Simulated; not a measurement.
# PdO2Ag2, r2SCAN: a self-consistent calculation at fixed positions

Program: an electronic-structure code (development build), plane waves with its own PAW datasets. The cell is a slab in vacuum. It was generated, and needn't be a real material.

## Input

Lengths are in Å, energies in eV and positions fractional. Keys for the starting density, mixing and convergence are left out.

```yaml
crystal:
  lattice:
    - [3.039241, 0.0, 0.0]
    - [0.967335, 8.402647, 0.0]
    - [0.0, 0.0, 18.58162777]
  atoms:
    - { symbol: Pd, position: [0.051341, 0.90514, 0.45870846] }
    - { symbol: O, position: [0.406053, 0.996257, 0.51253492] }
    - { symbol: O, position: [0.844935, 0.344591, 0.54255891] }
    - { symbol: Ag, position: [0.435097, 0.215159, 0.45744109] }
    - { symbol: Ag, position: [0.699952, 0.558004, 0.47274857] }
kpoints:
  mp_grid: { grid: [6, 2, 1], shift: [0.0, 0.0, 0.0] }
magnetization:
  spin_polarized: false
scf:
  occupations: { method: fermi_dirac }
  lower_state_search: "off"
hamiltonian:
  pseudopotentials: { kind: paw }
  xc: r2scan
efield:
  axis: 3
  dipole_correction: true
basis:
  ecutwfc: 500
```

## Result

- Free energy: -23320.8127 eV per cell, -4664.1625 eV per atom (its zero depends on the PAW datasets)
- Energy extrapolated to zero smearing: -23320.6981 eV per cell
- Valence electrons: 68
- k-points at the start of the run: 8
- Spin: not polarised

Electrons near each atom are the smooth valence density's integral over a sphere (radii in Å: Pd 1.40, O 0.95, Ag 1.40). The spheres may overlap, only waves up to 11 Å⁻¹ are summed, and the values aren't ionic charges.

| Atom | Electrons |
|---|---|
| Pd 1 | 17.61 |
| O 2 | 5.67 |
| O 3 | 5.31 |
| Ag 4 | 17.92 |
| Ag 5 | 17.85 |

Long-wave Fourier components of the smooth valence density, as its integral over the cell times exp(-iG·r), in electrons:

| h k l | d, Å | Re | Im |
|---|---|---|---|
| 0 0 1 | 18.582 | -65.4 | -10.5 |
| 0 0 2 | 9.291 | 58.1 | 19.7 |
| 0 1 0 | 8.403 | 3.65 | -6.36 |
| 0 1 1 | 7.656 | -3.11 | 3.77 |
| 0 1 -1 | 7.656 | -3.56 | 8.08 |
| 0 1 2 | 6.232 | 2.02 | -0.84 |
| 0 1 -2 | 6.232 | 2.94 | -8.55 |
| 0 0 3 | 6.194 | -47.3 | -26.4 |
| 0 1 3 | 4.986 | -0.57 | -1.91 |
| 0 1 -3 | 4.986 | -1.99 | 7.67 |
| 0 0 4 | 4.645 | 34.7 | 30.2 |
| 0 2 0 | 4.201 | 6.03 | 1.62 |
| 0 2 1 | 4.098 | -7.54 | -1.14 |
| 0 2 -1 | 4.098 | -4.76 | -1.60 |

This state isn't known to be the ground state.
